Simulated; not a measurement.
# Sc4Si8Rh4, r2SCAN: a self-consistent calculation at fixed positions

Program: an electronic-structure code (development build), plane waves with its own PAW datasets. The cell is strained, with displaced atoms. It was generated, and needn't be a real material.

## Input

Lengths are in Å, energies in eV and positions fractional. Keys for the starting density, mixing and convergence are left out.

```yaml
crystal:
  lattice:
    - [6.271265, -0.004698, -0.079307]
    - [-0.003005, 3.991997, -0.06799]
    - [-0.119956, -0.160761, 9.137349]
  atoms:
    - { symbol: Sc, position: [0.207871, 0.16476, 0.31015] }
    - { symbol: Sc, position: [0.259234, 0.773007, 0.817995] }
    - { symbol: Sc, position: [0.742, 0.215641, 0.18627] }
    - { symbol: Sc, position: [0.735053, 0.734184, 0.684337] }
    - { symbol: Si, position: [0.264979, 0.255387, 0.027417] }
    - { symbol: Si, position: [0.286673, 0.631182, 0.519637] }
    - { symbol: Si, position: [0.725115, 0.237256, 0.434652] }
    - { symbol: Si, position: [0.731639, 0.767954, 0.973004] }
    - { symbol: Rh, position: [0.591909, 0.23796, 0.915435] }
    - { symbol: Rh, position: [0.920448, 0.741217, 0.410917] }
    - { symbol: Rh, position: [0.040265, 0.238982, 0.559051] }
    - { symbol: Rh, position: [0.390049, 0.723116, 0.13731] }
    - { symbol: Si, position: [0.006256, 0.281928, 0.857843] }
    - { symbol: Si, position: [0.542231, 0.761511, 0.353843] }
    - { symbol: Si, position: [0.424453, 0.252856, 0.655295] }
    - { symbol: Si, position: [0.027629, 0.721228, 0.148332] }
kpoints:
  mp_grid: { grid: [3, 5, 2], shift: [0.0, 0.5, 0.5] }
magnetization:
  spin_polarized: false
scf:
  occupations: { method: methfessel_paxton, width: 0.0713 }
  lower_state_search: "off"
hamiltonian:
  pseudopotentials: { kind: paw }
  xc: r2scan
basis:
  ecutwfc: 500
```

## Result

- Free energy: -39343.7026 eV per cell, -2458.9814 eV per atom (its zero depends on the PAW datasets)
- Energy extrapolated to zero smearing: -39343.7023 eV per cell
- Valence electrons: 144
- k-points at the start of the run: 15
- Spin: not polarised

Electrons near each atom are the smooth valence density's integral over a sphere (radii in Å: Sc 1.40, Si 1.40, Rh 1.40). The spheres may overlap, only waves up to 11 Å⁻¹ are summed, and the values aren't ionic charges.

| Atom | Electrons |
|---|---|
| Sc 1 | 10.03 |
| Sc 2 | 9.84 |
| Sc 3 | 10.04 |
| Sc 4 | 9.63 |
| Si 5 | 4.20 |
| Si 6 | 4.10 |
| Si 7 | 4.31 |
| Si 8 | 4.09 |
| Rh 9 | 16.89 |
| Rh 10 | 16.97 |
| Rh 11 | 16.89 |
| Rh 12 | 17.03 |
| Si 13 | 3.59 |
| Si 14 | 4.24 |
| Si 15 | 3.75 |
| Si 16 | 3.87 |

Long-wave Fourier components of the smooth valence density, as its integral over the cell times exp(-iG·r), in electrons:

| h k l | d, Å | Re | Im |
|---|---|---|---|
| 0 0 1 | 9.131 | -3.56 | -8.02 |
| 1 0 0 | 6.270 | 2.79 | 1.19 |
| 1 0 -1 | 5.232 | -31.9 | 0.00 |
| 1 0 1 | 5.107 | -39.8 | -4.36 |
| 0 0 2 | 4.566 | 3.14 | 2.69 |
| 0 1 0 | 3.990 | 3.36 | 0.43 |
| 1 0 -2 | 3.737 | 13.2 | 0.99 |
| 0 1 -1 | 3.704 | -4.80 | 0.42 |
| 1 0 2 | 3.646 | 4.69 | 8.16 |
| 0 1 1 | 3.611 | 4.57 | -4.12 |
| 1 -1 0 | 3.370 | -3.60 | 1.68 |
| 1 1 0 | 3.363 | 6.49 | -3.58 |
| 1 1 -1 | 3.201 | 24.2 | 11.6 |
| 1 -1 1 | 3.177 | -21.5 | -2.09 |

This state isn't known to be the ground state.
